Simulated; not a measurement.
# Co2O6BaSm, a composed functional +U: a self-consistent calculation at fixed positions

Program: an electronic-structure code (development build), plane waves with its own PAW datasets. The cell is a known structure type with other elements put in, at an estimated volume. It was generated, and needn't be a real material.

## Input

Lengths are in Å, energies in eV and positions fractional. Keys for the starting density, mixing and convergence are left out.

```yaml
crystal:
  lattice:
    - [3.930375, 0.0, 0.0]
    - [0.0, 3.930375, 0.0]
    - [0.0, 0.0, 7.6749]
  atoms:
    - { symbol: Co, position: [0.5, 0.5, 0.25] }
    - { symbol: Co, position: [0.5, 0.5, 0.75] }
    - { symbol: O, position: [0.5, 0.0, 0.2217] }
    - { symbol: O, position: [0.0, 0.5, 0.2217] }
    - { symbol: O, position: [0.5, 0.0, 0.7783] }
    - { symbol: O, position: [0.0, 0.5, 0.7783] }
    - { symbol: Ba, position: [0.0, 0.0, 0.0] }
    - { symbol: Sm, position: [0.0, 0.0, 0.5] }
    - { symbol: O, position: [0.5, 0.5, 0.0] }
    - { symbol: O, position: [0.5, 0.5, 0.5] }
kpoints:
  mp_grid: { grid: [5, 5, 3], shift: [0.5, 0.5, 0.5] }
magnetization:
  spin_polarized: false
scf:
  occupations: { method: fermi_dirac }
hamiltonian:
  pseudopotentials: { kind: paw }
  xc:
    exchange: { pbe: { weight: 1.0, kappa: 1.16, mu: 0.1443 } }
    correlation: pbesol
  hubbard:
    projectors: all-electron-ortho-atomic
    sites:
      - { species: Co, l: d, u_eff: 3.57 }
      - { species: Sm, l: f, u_eff: 2.64 }
basis:
  ecutwfc: 420
```

## Result

- Free energy: -27635.0901 eV per cell, -2763.5090 eV per atom (its zero depends on the PAW datasets)
- Energy extrapolated to zero smearing: -27634.9038 eV per cell
- Valence electrons: 96
- k-points at the start of the run: 38 (the crystal's symmetry wasn't imposed)
- Spin: not polarised

Electrons near each atom are the smooth valence density's integral over a sphere (radii in Å: Co 1.39, O 0.95, Ba 1.40, Sm 1.40). The spheres may overlap, only waves up to 11 Å⁻¹ are summed, and the values aren't ionic charges.

| Atom | Electrons |
|---|---|
| Co 1 | 17.42 |
| Co 2 | 17.42 |
| O 3 | 5.59 |
| O 4 | 5.59 |
| O 5 | 5.59 |
| O 6 | 5.59 |
| Ba 7 | 7.53 |
| Sm 8 | 13.42 |
| O 9 | 5.59 |
| O 10 | 5.63 |

Eigenvalues of the Hubbard occupation matrices (for one spin):

- Co 1 3d: 0.36 0.38 0.97 0.97 0.97
- Co 2 3d: 0.36 0.38 0.97 0.97 0.97
- Sm 8 4f: 0.01 0.01 0.02 0.02 0.73 0.97 0.98

Long-wave Fourier components of the smooth valence density, as its integral over the cell times exp(-iG·r), in electrons:

| h k l | d, Å | Re | Im |
|---|---|---|---|
| 0 0 1 | 7.675 | -1.65 | 0.00 |
| 0 1 0 | 3.930 | -22.0 | 0.00 |
| 1 0 0 | 3.930 | -22.0 | 0.00 |
| 0 0 2 | 3.837 | -20.7 | 0.00 |
| 0 1 1 | 3.498 | -5.25 | 0.00 |
| 0 1 -1 | 3.498 | -5.26 | 0.00 |
| 1 0 1 | 3.498 | -5.26 | 0.00 |
| 1 0 -1 | 3.498 | -5.26 | 0.00 |
| 1 1 0 | 2.779 | 26.3 | 0.00 |
| 1 -1 0 | 2.779 | 26.3 | 0.00 |
| 0 1 2 | 2.746 | 26.0 | 0.00 |
| 0 1 -2 | 2.746 | 26.1 | 0.00 |
| 1 0 2 | 2.746 | 26.1 | 0.00 |
| 1 0 -2 | 2.746 | 26.1 | 0.00 |

This state isn't known to be the ground state.
